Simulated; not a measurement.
# TaSb2Ag6, a composed functional: a self-consistent calculation at fixed positions

Program: an electronic-structure code (development build), plane waves with its own PAW datasets. The cell is a known structure type with other elements put in, then strained and with its atoms displaced. It was generated, and needn't be a real material.

## Input

Lengths are in Å, energies in eV and positions fractional. Keys for the starting density, mixing and convergence are left out.

```yaml
crystal:
  lattice:
    - [6.087979, 0.082914, 0.084435]
    - [-2.972178, 5.42829, 0.028619]
    - [0.075617, 0.073253, 5.496917]
  atoms:
    - { symbol: Ta, position: [0.002506, 0.990545, 0.00892] }
    - { symbol: Sb, position: [0.316872, 0.648526, 0.502165] }
    - { symbol: Sb, position: [0.646165, 0.345794, 0.506063] }
    - { symbol: Ag, position: [0.357985, 0.000537, 0.288127] }
    - { symbol: Ag, position: [0.000343, 0.353493, 0.282275] }
    - { symbol: Ag, position: [0.656641, 0.636362, 0.263367] }
    - { symbol: Ag, position: [0.032889, 0.663196, 0.736295] }
    - { symbol: Ag, position: [0.651621, 0.992691, 0.722676] }
    - { symbol: Ag, position: [0.360576, 0.36997, 0.738595] }
kpoints:
  mp_grid: { grid: [2, 2, 2], shift: [0, 0, 0] }
magnetization:
  spin_polarized: false
scf:
  occupations: { method: fermi_dirac, width: 0.0374 }
hamiltonian:
  pseudopotentials: { kind: paw }
  xc:
    exchange: hjs_pbesol
    correlation: pbesol
    exx: { coeff: 0.24, omega: 0.212 }
basis:
  ecutwfc: 420
```

## Result

The hybrid ran on the mesh above. Its free energy and density were then corrected to a 4×4×4 mesh, by adding the change that a PBEsol run showed between the two meshes.

- Free energy: -67944.5492 eV per cell, -7549.3944 eV per atom (its zero depends on the PAW datasets)
- Valence electrons: 157
- k-points at the start of the run: 8
- Spin: not polarised

Electrons near each atom are the smooth valence density's integral over a sphere (radii in Å: Ta 1.40, Sb 1.40, Ag 1.40). The spheres may overlap, only waves up to 11 Å⁻¹ are summed, and the values aren't ionic charges.

| Atom | Electrons |
|---|---|
| Ta 1 | 11.11 |
| Sb 2 | 14.30 |
| Sb 3 | 14.18 |
| Ag 4 | 18.47 |
| Ag 5 | 18.46 |
| Ag 6 | 18.63 |
| Ag 7 | 18.58 |
| Ag 8 | 18.31 |
| Ag 9 | 18.73 |

Long-wave Fourier components of the smooth valence density, as its integral over the cell times exp(-iG·r), in electrons:

| h k l | d, Å | Re | Im |
|---|---|---|---|
| 0 0 1 | 5.494 | -28.8 | 0.59 |
| 0 1 0 | 5.467 | -11.9 | 2.48 |
| 1 0 0 | 5.377 | -9.36 | -3.37 |
| 1 -1 0 | 5.259 | -7.42 | -0.76 |
| 0 1 1 | 3.926 | 16.0 | 1.86 |
| 1 0 1 | 3.915 | 23.3 | 0.30 |
| 0 1 -1 | 3.826 | 21.1 | 1.59 |
| 1 -1 1 | 3.820 | 16.8 | -1.31 |
| 1 -1 -1 | 3.778 | 23.9 | 0.28 |
| 1 0 -1 | 3.774 | 16.2 | 3.37 |
| 1 1 0 | 3.163 | -8.55 | 5.27 |
| 1 -2 0 | 3.091 | -16.0 | 1.87 |
| 2 -1 0 | 3.042 | -14.8 | 7.88 |
| 1 1 1 | 2.786 | -67.2 | 4.75 |

This state isn't known to be the ground state.
